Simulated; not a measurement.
# Y2F8Zn2, PBE: a self-consistent calculation at fixed positions

Program: an electronic-structure code (development build), plane waves with its own PAW datasets. The cell is a known structure type with other elements put in, at an estimated volume. It was generated, and needn't be a real material.

## Input

Lengths are in Å, energies in eV and positions fractional. Keys for the starting density, mixing and convergence are left out.

```yaml
crystal:
  lattice:
    - [0.0, 5.57611, 0.0]
    - [5.57611, 0.0, 0.0]
    - [2.788055, 2.788055, -5.272749]
  atoms:
    - { symbol: "Y", position: [0.25, 0.25, 0.5] }
    - { symbol: "Y", position: [0.75, 0.75, 0.5] }
    - { symbol: F, position: [0.7878, 0.2878, 0.754] }
    - { symbol: F, position: [0.2878, 0.4582, 0.754] }
    - { symbol: F, position: [0.4582, 0.9582, 0.754] }
    - { symbol: F, position: [0.9582, 0.7878, 0.754] }
    - { symbol: F, position: [0.7122, 0.5418, 0.246] }
    - { symbol: F, position: [0.2122, 0.7122, 0.246] }
    - { symbol: F, position: [0.0418, 0.2122, 0.246] }
    - { symbol: F, position: [0.5418, 0.0418, 0.246] }
    - { symbol: Zn, position: [0.5, 0.0, 0.0] }
    - { symbol: Zn, position: [0.0, 0.5, 0.0] }
kpoints:
  mp_grid: { grid: [4, 4, 4], shift: [0.0, 0.0, 0.5] }
magnetization:
  spin_polarized: false
scf:
  occupations: { method: fermi_dirac, width: 0.0358 }
  lower_state_search: "off"
hamiltonian:
  pseudopotentials: { kind: paw }
  xc: pbe
basis:
  ecutwfc: 420
```

## Result

- Free energy: -20811.5190 eV per cell, -1734.2932 eV per atom (its zero depends on the PAW datasets)
- Energy extrapolated to zero smearing: -20811.5015 eV per cell
- Valence electrons: 102
- k-points at the start of the run: 11
- Spin: not polarised

Electrons near each atom are the smooth valence density's integral over a sphere (radii in Å: Y 1.40, F 0.96, Zn 1.40). The spheres may overlap, only waves up to 11 Å⁻¹ are summed, and the values aren't ionic charges.

| Atom | Electrons |
|---|---|
| Y 1 | 8.70 |
| Y 2 | 8.70 |
| F 3 | 6.75 |
| F 4 | 6.75 |
| F 5 | 6.75 |
| F 6 | 6.75 |
| F 7 | 6.75 |
| F 8 | 6.75 |
| F 9 | 6.75 |
| F 10 | 6.75 |
| Zn 11 | 12.49 |
| Zn 12 | 12.49 |

Long-wave Fourier components of the smooth valence density, as its integral over the cell times exp(-iG·r), in electrons:

| h k l | d, Å | Re | Im |
|---|---|---|---|
| 0 0 1 | 5.273 | 5.98 | 0.00 |
| 1 1 1 | 3.943 | -18.1 | 0.00 |
| 1 -1 0 | 3.943 | -18.1 | 0.00 |
| 1 1 0 | 3.158 | -28.4 | 0.00 |
| 1 1 2 | 3.158 | -28.4 | 0.00 |
| 1 -1 1 | 3.158 | -28.4 | 0.00 |
| 1 -1 -1 | 3.158 | -28.4 | 0.00 |
| 0 2 1 | 2.788 | 5.76 | 0.00 |
| 2 0 1 | 2.788 | 5.76 | 0.00 |
| 0 0 2 | 2.636 | -16.2 | 0.00 |
| 0 2 0 | 2.465 | 6.31 | 0.00 |
| 0 2 2 | 2.465 | 6.31 | 0.00 |
| 2 0 0 | 2.465 | 6.31 | 0.00 |
| 2 0 2 | 2.465 | 6.31 | 0.00 |

This state isn't known to be the ground state.
